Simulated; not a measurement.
# O8Na6Sb2, a composed functional: a self-consistent calculation at fixed positions

Program: an electronic-structure code (development build), plane waves with its own PAW datasets. The cell is a slab in vacuum. It was generated, and needn't be a real material.

## Input

Lengths are in Å, energies in eV and positions fractional. Keys for the starting density, mixing and convergence are left out.

```yaml
crystal:
  lattice:
    - [5.565072, 0.0, 0.0]
    - [-2.06543, -5.024399, 0.0]
    - [0.0, 0.0, 15.750637]
  atoms:
    - { symbol: O, position: [0.210059, 0.432339, 0.345005] }
    - { symbol: O, position: [0.727486, 0.971176, 0.347133] }
    - { symbol: O, position: [0.766629, 0.51627, 0.069393] }
    - { symbol: O, position: [0.217199, 0.968107, 0.06389] }
    - { symbol: Na, position: [0.473009, 0.186908, 0.366353] }
    - { symbol: Na, position: [0.50941, 0.748031, 0.045561] }
    - { symbol: Sb, position: [0.962943, 0.208113, 0.257541] }
    - { symbol: Sb, position: [0.97972, 0.728123, 0.151433] }
    - { symbol: O, position: [0.179329, 0.969501, 0.243408] }
    - { symbol: O, position: [0.768674, 0.462277, 0.249215] }
    - { symbol: O, position: [0.792301, 0.981268, 0.164757] }
    - { symbol: O, position: [0.192746, 0.483535, 0.166708] }
    - { symbol: Na, position: [0.471214, 0.219747, 0.155371] }
    - { symbol: Na, position: [0.486958, 0.705035, 0.258927] }
    - { symbol: Na, position: [0.00114, 0.236053, 0.046183] }
    - { symbol: Na, position: [0.970607, 0.685744, 0.363422] }
kpoints:
  mp_grid: { grid: [4, 4, 1], shift: [0.5, 0.0, 0.0] }
magnetization:
  spin_polarized: false
scf:
  occupations: { method: fermi_dirac }
  lower_state_search: "off"
hamiltonian:
  pseudopotentials: { kind: paw }
  xc: { exchange: r2scan, correlation: pbe }
basis:
  ecutwfc: 500
```

## Result

- Free energy: -26483.2693 eV per cell, -1655.2043 eV per atom (its zero depends on the PAW datasets)
- Energy extrapolated to zero smearing: -26483.2693 eV per cell
- Valence electrons: 132
- k-points at the start of the run: 8
- Spin: not polarised

Electrons near each atom are the smooth valence density's integral over a sphere (radii in Å: O 0.95, Na 1.40, Sb 1.40). The spheres may overlap, only waves up to 11 Å⁻¹ are summed, and the values aren't ionic charges.

| Atom | Electrons |
|---|---|
| O 1 | 5.71 |
| O 2 | 5.71 |
| O 3 | 5.81 |
| O 4 | 5.72 |
| Na 5 | 8.38 |
| Na 6 | 8.32 |
| Sb 7 | 13.76 |
| Sb 8 | 13.94 |
| O 9 | 5.82 |
| O 10 | 5.79 |
| O 11 | 5.88 |
| O 12 | 5.77 |
| Na 13 | 8.76 |
| Na 14 | 8.82 |
| Na 15 | 8.43 |
| Na 16 | 8.43 |

Long-wave Fourier components of the smooth valence density, as its integral over the cell times exp(-iG·r), in electrons:

| h k l | d, Å | Re | Im |
|---|---|---|---|
| 0 0 1 | 15.751 | 28.0 | -98.1 |
| 0 0 2 | 7.875 | -31.2 | -19.3 |
| 0 0 3 | 5.250 | 9.91 | -8.99 |
| 1 0 0 | 5.147 | 16.6 | 3.46 |
| 0 1 0 | 5.024 | 1.64 | 0.33 |
| 1 0 1 | 4.893 | 8.61 | -13.7 |
| 1 0 -1 | 4.893 | 2.38 | 13.8 |
| 0 1 1 | 4.787 | -0.85 | 4.09 |
| 0 1 -1 | 4.787 | 1.67 | 5.89 |
| 1 -1 0 | 4.566 | 0.94 | 0.00 |
| 1 -1 1 | 4.386 | 2.51 | 0.07 |
| 1 -1 -1 | 4.386 | 3.27 | 1.18 |
| 1 0 2 | 4.309 | -7.74 | -9.19 |
| 1 0 -2 | 4.309 | -7.60 | 4.82 |

This state isn't known to be the ground state.
